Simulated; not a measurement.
# Sc7, PBE: a self-consistent calculation at fixed positions

Program: an electronic-structure code (development build), plane waves with its own PAW datasets. The cell is a crystal's, with a point defect. It was generated, and needn't be a real material.

## Input

Lengths are in Å, energies in eV and positions fractional. Keys for the starting density, mixing and convergence are left out.

```yaml
crystal:
  lattice:
    - [-0.00209, 4.711461, 4.69233]
    - [4.680835, 0.010156, 4.680084]
    - [4.684885, 4.703265, 0.006105]
  atoms:
    - { symbol: Sc, position: [0.997632, 0.008935, 0.988806] }
    - { symbol: Sc, position: [0.997968, 0.993899, 0.515099] }
    - { symbol: Sc, position: [0.993736, 0.501909, 0.986728] }
    - { symbol: Sc, position: [0.011402, 0.508792, 0.496803] }
    - { symbol: Sc, position: [0.49644, 0.981538, 0.514771] }
    - { symbol: Sc, position: [0.512318, 0.494879, 0.997585] }
    - { symbol: Sc, position: [0.504339, 0.508184, 0.501315] }
kpoints:
  mp_grid: { grid: [4, 4, 4], shift: [0.5, 0.0, 0.5] }
magnetization:
  spin_polarized: false
scf:
  occupations: { method: fermi_dirac, width: 0.0229 }
  lower_state_search: "off"
hamiltonian:
  pseudopotentials: { kind: paw }
  xc: pbe
basis:
  ecutwfc: 420
```

## Result

- Free energy: -14947.9427 eV per cell, -2135.4204 eV per atom (its zero depends on the PAW datasets)
- Energy extrapolated to zero smearing: -14947.9267 eV per cell
- Valence electrons: 77
- k-points at the start of the run: 32
- Spin: not polarised

Electrons near each atom are the smooth valence density's integral over a sphere (radii in Å: Sc 1.40). The spheres may overlap, only waves up to 11 Å⁻¹ are summed, and the values aren't ionic charges.

| Atom | Electrons |
|---|---|
| Sc 1 | 9.40 |
| Sc 2 | 9.40 |
| Sc 3 | 9.40 |
| Sc 4 | 9.46 |
| Sc 5 | 9.40 |
| Sc 6 | 9.40 |
| Sc 7 | 9.40 |

Long-wave Fourier components of the smooth valence density, as its integral over the cell times exp(-iG·r), in electrons:

| h k l | d, Å | Re | Im |
|---|---|---|---|
| 1 0 0 | 5.424 | 8.98 | 0.71 |
| 1 1 1 | 5.421 | 9.00 | -0.40 |
| 0 0 1 | 5.411 | -8.94 | 3.15 |
| 0 1 0 | 5.405 | -9.01 | 1.68 |
| 1 0 1 | 4.702 | 8.28 | 2.57 |
| 0 1 1 | 4.684 | -8.32 | -1.47 |
| 1 1 0 | 4.683 | 8.44 | -1.34 |
| 2 1 1 | 3.325 | -6.60 | -2.18 |
| 1 1 2 | 3.319 | 6.60 | -1.39 |
| 1 -1 0 | 3.318 | 6.53 | 0.10 |
| 1 0 -1 | 3.314 | 6.60 | 0.48 |
| 0 1 -1 | 3.312 | -6.38 | -3.40 |
| 1 2 1 | 3.310 | 6.45 | 1.75 |
| 2 0 1 | 2.837 | -5.81 | 2.58 |

This state isn't known to be the ground state.
